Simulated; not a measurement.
# Ni2Hg2O6, r2SCAN with spin-orbit coupling: a self-consistent calculation at fixed positions

Program: an electronic-structure code (development build), plane waves with its own PAW datasets. The cell is a known structure type with other elements put in, then strained and with its atoms displaced. It was generated, and needn't be a real material.

## Input

Lengths are in Å, energies in eV and positions fractional. Keys for the starting density, mixing and convergence are left out.

```yaml
crystal:
  lattice:
    - [2.879347, 4.753834, -0.007634]
    - [-2.777805, 4.695209, 0.113349]
    - [-2.922557, 1.601474, 5.273271]
  atoms:
    - { symbol: Ni, position: [0.3434, 0.288224, 0.055119] }
    - { symbol: Ni, position: [0.598475, 0.709694, 0.892567] }
    - { symbol: Hg, position: [0.156666, 0.735298, 0.386278] }
    - { symbol: Hg, position: [0.85183, 0.282127, 0.569521] }
    - { symbol: O, position: [0.58129, 0.165679, 0.761483] }
    - { symbol: O, position: [0.31606, 0.807622, 0.76884] }
    - { symbol: O, position: [0.924382, 0.521045, 0.766383] }
    - { symbol: O, position: [0.419805, 0.824706, 0.241666] }
    - { symbol: O, position: [0.762852, 0.227269, 0.270533] }
    - { symbol: O, position: [0.044397, 0.509583, 0.270149] }
kpoints:
  mp_grid: { grid: [4, 5, 4], shift: [0.5, 0.0, 0.0] }
magnetization:
  noncollinear: true
  spin_orbit: true
scf:
  occupations: { method: cold, width: 0.0258 }
hamiltonian:
  pseudopotentials: { kind: paw_fr }
  xc: r2scan
basis:
  ecutwfc: 500
```

## Result

- Free energy: -42686.0449 eV per cell, -4268.6045 eV per atom (its zero depends on the PAW datasets)
- Energy extrapolated to zero smearing: -42686.0449 eV per cell
- Valence electrons: 112
- k-points at the start of the run: 40
- Spin: spinor wavefunctions, with every site's spin moment under 0.01 μB

Electrons near each atom are the smooth valence density's integral over a sphere (radii in Å: Ni 1.38, Hg 1.40, O 0.95). The spheres may overlap, only waves up to 11 Å⁻¹ are summed, and the values aren't ionic charges.

| Atom | Electrons |
|---|---|
| Ni 1 | 16.91 |
| Ni 2 | 18.89 |
| Hg 3 | 18.89 |
| Hg 4 | 18.58 |
| O 5 | 5.48 |
| O 6 | 5.94 |
| O 7 | 5.45 |
| O 8 | 5.64 |
| O 9 | 5.50 |
| O 10 | 5.51 |

Long-wave Fourier components of the smooth valence density, as its integral over the cell times exp(-iG·r), in electrons:

| h k l | d, Å | Re | Im |
|---|---|---|---|
| 0 0 1 | 5.191 | 0.29 | 0.61 |
| 0 1 1 | 4.654 | -0.57 | 0.73 |
| 1 0 0 | 4.638 | -4.09 | -2.97 |
| 1 1 0 | 4.491 | 5.88 | -8.23 |
| 1 0 -1 | 4.194 | -10.8 | 2.10 |
| 1 1 1 | 4.079 | -11.3 | -3.35 |
| 0 1 0 | 4.003 | -14.3 | 0.93 |
| 0 1 2 | 3.098 | -45.1 | -16.2 |
| 1 0 1 | 3.010 | -47.0 | -14.4 |
| 1 1 -1 | 2.971 | -44.4 | 5.51 |
| 1 -1 -1 | 2.826 | 40.5 | -3.14 |
| 2 1 0 | 2.776 | 32.0 | 8.67 |
| 1 2 1 | 2.725 | 34.9 | 12.8 |
| 1 0 -2 | 2.659 | -2.95 | 0.12 |

A later search on this cell and these settings reached a state 114 meV per atom lower, so the state above isn't the ground state.
